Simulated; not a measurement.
# Ge4Ni4Tb, a composed functional +U: a self-consistent calculation at fixed positions

Program: an electronic-structure code (development build), plane waves with its own PAW datasets. The cell is a crystal's, with a point defect. It was generated, and needn't be a real material.

## Input

Lengths are in Å, energies in eV and positions fractional. Keys for the starting density, mixing and convergence are left out.

```yaml
crystal:
  lattice:
    - [-2.100214, 6.335845, 4.926746]
    - [4.21958, 0.006691, -0.000395]
    - [2.113596, 2.131136, -4.94569]
  atoms:
    - { symbol: Ge, position: [0.211105, 0.377418, 0.438038] }
    - { symbol: Ge, position: [0.675595, 0.359836, 0.924054] }
    - { symbol: Ge, position: [0.325075, 0.623393, 0.084601] }
    - { symbol: Ge, position: [0.813797, 0.585099, 0.561404] }
    - { symbol: Ni, position: [0.397984, 0.235688, 0.886702] }
    - { symbol: Ni, position: [0.889014, 0.291688, 0.391166] }
    - { symbol: Ni, position: [0.128121, 0.731739, 0.629365] }
    - { symbol: Ni, position: [0.640722, 0.751795, 0.112953] }
    - { symbol: Tb, position: [0.486004, 0.01276, 0.474768] }
kpoints:
  mp_grid: { grid: [3, 5, 4], shift: [0.0, 0.0, 0.0] }
magnetization:
  spin_polarized: false
scf:
  occupations: { method: fermi_dirac }
hamiltonian:
  pseudopotentials: { kind: paw }
  xc: { exchange: { rpbe: 0.12, b88: 0.88 }, correlation: pbe }
  hubbard:
    projectors: all-electron-ortho-atomic
    sites: [{ species: Ni, l: d, u_eff: 1.87 }]
basis:
  ecutwfc: 420
```

## Result

- Free energy: -50572.7325 eV per cell, -5619.1925 eV per atom (its zero depends on the PAW datasets)
- Energy extrapolated to zero smearing: -50572.2273 eV per cell
- Valence electrons: 147
- k-points at the start of the run: 31
- Spin: not polarised

Electrons near each atom are the smooth valence density's integral over a sphere (radii in Å: Ge 1.40, Ni 1.38, Tb 1.40). The spheres may overlap, only waves up to 11 Å⁻¹ are summed, and the values aren't ionic charges.

| Atom | Electrons |
|---|---|
| Ge 1 | 13.14 |
| Ge 2 | 13.20 |
| Ge 3 | 13.14 |
| Ge 4 | 13.17 |
| Ni 5 | 17.80 |
| Ni 6 | 17.60 |
| Ni 7 | 17.56 |
| Ni 8 | 17.69 |
| Tb 9 | 16.84 |

Eigenvalues of the Hubbard occupation matrices (for one spin):

- Ni 5 3d: 0.87 0.88 0.90 0.90 0.92
- Ni 6 3d: 0.86 0.88 0.90 0.91 0.94
- Ni 7 3d: 0.87 0.88 0.89 0.89 0.93
- Ni 8 3d: 0.88 0.89 0.89 0.90 0.93

Long-wave Fourier components of the smooth valence density, as its integral over the cell times exp(-iG·r), in electrons:

| h k l | d, Å | Re | Im |
|---|---|---|---|
| 1 0 0 | 7.770 | -20.3 | -0.50 |
| 0 0 1 | 5.211 | -15.7 | -1.53 |
| 1 0 -1 | 4.941 | -46.4 | 2.41 |
| 1 0 1 | 3.898 | -24.1 | 5.63 |
| 2 0 0 | 3.885 | -13.2 | 4.68 |
| 1 -1 -1 | 3.881 | -11.2 | 3.91 |
| 0 1 0 | 3.880 | -22.5 | -3.47 |
| 0 1 1 | 3.716 | -2.60 | 3.16 |
| 1 -1 0 | 3.706 | -18.6 | -6.82 |
| 2 0 -1 | 3.575 | -13.8 | -7.91 |
| 1 1 0 | 3.276 | -15.1 | 0.02 |
| 2 -1 -1 | 3.271 | -7.34 | 9.56 |
| 1 1 1 | 2.993 | -3.92 | 10.4 |
| 2 -1 0 | 2.984 | -4.16 | 5.11 |

This state isn't known to be the ground state.
